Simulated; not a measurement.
# La2As6, HSE06: a self-consistent calculation at fixed positions

Program: an electronic-structure code (development build), plane waves with its own PAW datasets. The cell is a known structure type with other elements put in, at an estimated volume. It was generated, and needn't be a real material.

## Input

Lengths are in Å, energies in eV and positions fractional. Keys for the starting density, mixing and convergence are left out.

```yaml
crystal:
  lattice:
    - [5.937709, 0.0, 0.0]
    - [1.461098, 5.73211, 0.0]
    - [1.008477, 1.834229, 5.607432]
  atoms:
    - { symbol: La, position: [0.301, 0.378, 0.369] }
    - { symbol: La, position: [0.699, 0.622, 0.631] }
    - { symbol: As, position: [0.003, 0.2, 0.996] }
    - { symbol: As, position: [0.997, 0.8, 0.004] }
    - { symbol: As, position: [0.138, 0.814, 0.583] }
    - { symbol: As, position: [0.862, 0.186, 0.417] }
    - { symbol: As, position: [0.407, 0.206, 0.909] }
    - { symbol: As, position: [0.593, 0.794, 0.091] }
kpoints:
  mp_grid: { grid: [2, 2, 2], shift: [0, 0, 0] }
magnetization:
  spin_polarized: false
scf:
  occupations: { method: gaussian, width: 0.0206 }
hamiltonian:
  pseudopotentials: { kind: paw }
  xc: hse06
basis:
  ecutwfc: 420
```

## Result

The hybrid ran on the mesh above. Its free energy and density were then corrected to a 3×4×3 mesh, by adding the change that a PBE run showed between the two meshes.

- Free energy: -41658.0559 eV per cell, -5207.2570 eV per atom (its zero depends on the PAW datasets)
- Valence electrons: 112
- k-points at the start of the run: 8
- Spin: not polarised

Electrons near each atom are the smooth valence density's integral over a sphere (radii in Å: La 1.40, As 1.40). The spheres may overlap, only waves up to 11 Å⁻¹ are summed, and the values aren't ionic charges.

| Atom | Electrons |
|---|---|
| La 1 | 8.18 |
| La 2 | 8.18 |
| As 3 | 14.22 |
| As 4 | 14.22 |
| As 5 | 14.18 |
| As 6 | 14.18 |
| As 7 | 14.23 |
| As 8 | 14.23 |

Long-wave Fourier components of the smooth valence density, as its integral over the cell times exp(-iG·r), in electrons:

| h k l | d, Å | Re | Im |
|---|---|---|---|
| 1 0 0 | 5.729 | 16.4 | 0.00 |
| 0 0 1 | 5.607 | 14.8 | 0.00 |
| 0 1 0 | 5.448 | 14.2 | 0.00 |
| 0 1 1 | 4.707 | 6.86 | 0.00 |
| 1 1 0 | 4.426 | 6.29 | 0.00 |
| 1 0 1 | 4.208 | 3.88 | 0.00 |
| 1 1 1 | 4.200 | -27.8 | 0.00 |
| 1 0 -1 | 3.833 | -11.7 | 0.00 |
| 1 -1 0 | 3.597 | 13.1 | 0.00 |
| 0 1 -1 | 3.413 | 11.9 | 0.00 |
| 1 -1 -1 | 3.252 | -7.78 | 0.00 |
| 1 1 -1 | 3.029 | -17.1 | 0.00 |
| 0 1 2 | 2.884 | 51.1 | 0.00 |
| 2 0 0 | 2.864 | 18.1 | 0.00 |

This state isn't known to be the ground state.
